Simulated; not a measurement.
# O8Mo2Cs2, PBEsol: a self-consistent calculation at fixed positions

Program: an electronic-structure code (development build), plane waves with its own PAW datasets. The cell is a known structure type with other elements put in, at an estimated volume. It was generated, and needn't be a real material.

## Input

Lengths are in Å, energies in eV and positions fractional. Keys for the starting density, mixing and convergence are left out.

```yaml
crystal:
  lattice:
    - [-3.8679055, 3.8679055, 3.42287688]
    - [3.8679055, -3.8679055, 3.42287688]
    - [3.8679055, 3.8679055, -3.42287688]
  atoms:
    - { symbol: O, position: [0.54, 0.35, 0.19] }
    - { symbol: O, position: [0.1, 0.41, 0.31] }
    - { symbol: O, position: [0.16, 0.35, 0.81] }
    - { symbol: O, position: [0.1, 0.79, 0.69] }
    - { symbol: O, position: [0.21, 0.9, 0.31] }
    - { symbol: O, position: [0.65, 0.46, 0.81] }
    - { symbol: O, position: [0.59, 0.9, 0.69] }
    - { symbol: O, position: [0.65, 0.84, 0.19] }
    - { symbol: Mo, position: [0.5, 0.5, 0.0] }
    - { symbol: Mo, position: [0.25, 0.75, 0.5] }
    - { symbol: Cs, position: [0.0, 0.0, 0.0] }
    - { symbol: Cs, position: [0.75, 0.25, 0.5] }
kpoints:
  mp_grid: { grid: [4, 4, 4], shift: [0.5, 0.5, 0.5] }
magnetization:
  spin_polarized: false
scf:
  occupations: { method: methfessel_paxton, width: 0.1132 }
  lower_state_search: "off"
hamiltonian:
  pseudopotentials: { kind: paw }
  xc: pbesol
basis:
  ecutwfc: 420
```

## Result

- Free energy: -25449.5888 eV per cell, -2120.7991 eV per atom (its zero depends on the PAW datasets)
- Energy extrapolated to zero smearing: -25449.5843 eV per cell
- Valence electrons: 94
- k-points at the start of the run: 11
- Spin: not polarised

Electrons near each atom are the smooth valence density's integral over a sphere (radii in Å: O 0.95, Mo 1.40, Cs 1.40). The spheres may overlap, only waves up to 11 Å⁻¹ are summed, and the values aren't ionic charges.

| Atom | Electrons |
|---|---|
| O 1 | 5.64 |
| O 2 | 5.64 |
| O 3 | 5.64 |
| O 4 | 5.64 |
| O 5 | 5.64 |
| O 6 | 5.64 |
| O 7 | 5.64 |
| O 8 | 5.64 |
| Mo 9 | 14.21 |
| Mo 10 | 14.21 |
| Cs 11 | 6.78 |
| Cs 12 | 6.78 |

Long-wave Fourier components of the smooth valence density, as its integral over the cell times exp(-iG·r), in electrons:

| h k l | d, Å | Re | Im |
|---|---|---|---|
| 0 1 0 | 5.127 | -8.03 | 8.03 |
| 0 1 -1 | 5.127 | -8.03 | -8.03 |
| 1 0 0 | 5.127 | -8.03 | -8.03 |
| 1 0 -1 | 5.127 | -8.03 | 8.03 |
| 1 -1 1 | 3.868 | 32.9 | 0.00 |
| 1 -1 -1 | 3.868 | 32.9 | 0.00 |
| 1 0 1 | 3.088 | -10.7 | 10.7 |
| 0 1 1 | 3.088 | -10.7 | -10.7 |
| 0 1 -2 | 3.088 | -10.7 | 10.7 |
| 1 0 -2 | 3.088 | -10.7 | -10.7 |
| 1 -2 0 | 3.088 | -10.7 | 10.7 |
| 1 -2 1 | 3.088 | -10.7 | -10.7 |
| 2 -1 0 | 3.088 | -10.7 | 10.7 |
| 2 -1 -1 | 3.088 | -10.7 | -10.7 |

This state isn't known to be the ground state.
